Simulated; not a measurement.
# SbCuZr, a composed functional: a self-consistent calculation at fixed positions

Program: an electronic-structure code (development build), plane waves with its own PAW datasets. The cell is a known structure type with other elements put in, then strained and with its atoms displaced. It was generated, and needn't be a real material.

## Input

Lengths are in Å, energies in eV and positions fractional. Keys for the starting density, mixing and convergence are left out.

```yaml
crystal:
  lattice:
    - [2.021412, 3.637192, -0.09136]
    - [-1.932917, 3.5861, -0.073829]
    - [-0.028427, -0.154643, 6.478143]
  atoms:
    - { symbol: Sb, position: [0.337438, 0.33789, 0.223292] }
    - { symbol: Cu, position: [0.317675, 0.335594, 0.636794], spin: 1.0 }
    - { symbol: Zr, position: [0.008599, 0.975233, 0.992926] }
kpoints:
  mp_grid: { grid: [3, 3, 2], shift: [0, 0, 0] }
magnetization:
  spin_polarized: true
scf:
  occupations: { method: gaussian, width: 0.204 }
hamiltonian:
  pseudopotentials: { kind: paw }
  xc:
    exchange: pbe
    correlation: pbe
    exx: { coeff: 0.363, omega: 0.199 }
basis:
  ecutwfc: 420
```

## Result

The hybrid ran on the mesh above. Its free energy and density were then corrected to a 5×5×3 mesh, by adding the change that a PBE run showed between the two meshes.

- Free energy: -17300.3275 eV per cell, -5766.7758 eV per atom (its zero depends on the PAW datasets)
- Valence electrons: 46
- k-points at the start of the run: 10
- Spin: collinear
- Total spin moment of the cell: about 0.2 μB

Electrons near each atom are the smooth valence density's integral over a sphere (radii in Å: Sb 1.40, Cu 1.40, Zr 1.40). The spheres may overlap, only waves up to 11 Å⁻¹ are summed, and the values aren't ionic charges. The spin moments are the program's own, from other spheres that don't overlap.

| Atom | Electrons | Spin moment, μB |
|---|---|---|
| Sb 1 | 13.33 | -0.03 |
| Cu 2 | 18.15 | 0.00 |
| Zr 3 | 9.82 | 0.12 |

Long-wave Fourier components of the smooth valence density, as its integral over the cell times exp(-iG·r), in electrons:

| h k l | d, Å | Re | Im |
|---|---|---|---|
| 0 0 1 | 6.473 | 0.50 | 0.92 |
| 1 1 0 | 3.608 | -6.68 | 22.8 |
| 1 0 0 | 3.504 | -4.93 | -23.1 |
| 0 1 0 | 3.431 | -6.61 | -20.6 |
| 0 0 2 | 3.236 | -4.87 | -17.6 |
| 1 1 -1 | 3.216 | 12.2 | -3.82 |
| 1 0 -1 | 3.120 | 6.66 | 6.90 |
| 1 1 1 | 3.091 | 9.52 | -8.05 |
| 0 1 -1 | 3.051 | 7.88 | 8.75 |
| 1 0 1 | 3.044 | 11.7 | 7.27 |
| 0 1 1 | 3.013 | 11.9 | 6.86 |
| 1 1 -2 | 2.467 | -4.12 | -16.3 |
| 1 0 -2 | 2.413 | 22.6 | 0.34 |
| 0 1 -2 | 2.373 | 21.8 | -0.24 |

This state isn't known to be the ground state.
